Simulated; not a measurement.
# SnCsSr3, a composed functional: a self-consistent calculation at fixed positions

Program: an electronic-structure code (development build), plane waves with its own PAW datasets. The cell is a known structure type with other elements put in, then strained and with its atoms displaced. It was generated, and needn't be a real material.

## Input

Lengths are in Å, energies in eV and positions fractional. Keys for the starting density, mixing and convergence are left out.

```yaml
crystal:
  lattice:
    - [5.71245, 0.073115, -0.047249]
    - [0.073115, 5.71372, 0.044647]
    - [-0.047249, 0.044647, 5.790354]
  atoms:
    - { symbol: Sn, position: [0.499925, 0.502805, 0.480932] }
    - { symbol: Cs, position: [0.960649, 0.998929, 0.036754] }
    - { symbol: Sr, position: [0.543989, 0.532122, 0.027853] }
    - { symbol: Sr, position: [0.980643, 0.52886, 0.475006] }
    - { symbol: Sr, position: [0.528121, 0.060062, 0.538413] }
kpoints:
  mp_grid: { grid: [3, 3, 3], shift: [0.0, 0.0, 0.0] }
magnetization:
  spin_polarized: false
scf:
  occupations: { method: fermi_dirac, width: 0.0873 }
  lower_state_search: "off"
hamiltonian:
  pseudopotentials: { kind: paw }
  xc: { exchange: { rpw86: 0.17, b88: 0.83 }, correlation: pbesol }
basis:
  ecutwfc: 420
```

## Result

- Free energy: -22471.3611 eV per cell, -4494.2722 eV per atom (its zero depends on the PAW datasets)
- Energy extrapolated to zero smearing: -22471.3068 eV per cell
- Valence electrons: 53
- k-points at the start of the run: 14
- Spin: not polarised

Electrons near each atom are the smooth valence density's integral over a sphere (radii in Å: Sn 1.40, Cs 1.40, Sr 1.40). The spheres may overlap, only waves up to 11 Å⁻¹ are summed, and the values aren't ionic charges.

| Atom | Electrons |
|---|---|
| Sn 1 | 12.80 |
| Cs 2 | 6.70 |
| Sr 3 | 8.21 |
| Sr 4 | 8.20 |
| Sr 5 | 8.24 |

Long-wave Fourier components of the smooth valence density, as its integral over the cell times exp(-iG·r), in electrons:

| h k l | d, Å | Re | Im |
|---|---|---|---|
| 0 0 1 | 5.789 | -13.3 | -3.65 |
| 0 1 0 | 5.712 | -13.7 | 0.29 |
| 1 0 0 | 5.710 | -13.2 | 5.92 |
| 1 0 -1 | 4.100 | 8.33 | 2.07 |
| 0 1 1 | 4.098 | 10.3 | 5.76 |
| 1 1 0 | 4.091 | 8.99 | 1.75 |
| 0 1 -1 | 4.034 | 8.27 | -1.36 |
| 1 0 1 | 4.032 | 9.09 | -0.19 |
| 1 -1 0 | 3.987 | 9.00 | -2.25 |
| 1 1 -1 | 3.342 | 9.20 | -1.38 |
| 1 1 1 | 3.340 | 7.54 | -7.22 |
| 1 -1 -1 | 3.319 | 9.14 | 5.97 |
| 1 -1 1 | 3.249 | 9.18 | -0.36 |
| 0 0 2 | 2.895 | 22.4 | -1.46 |

This state isn't known to be the ground state.
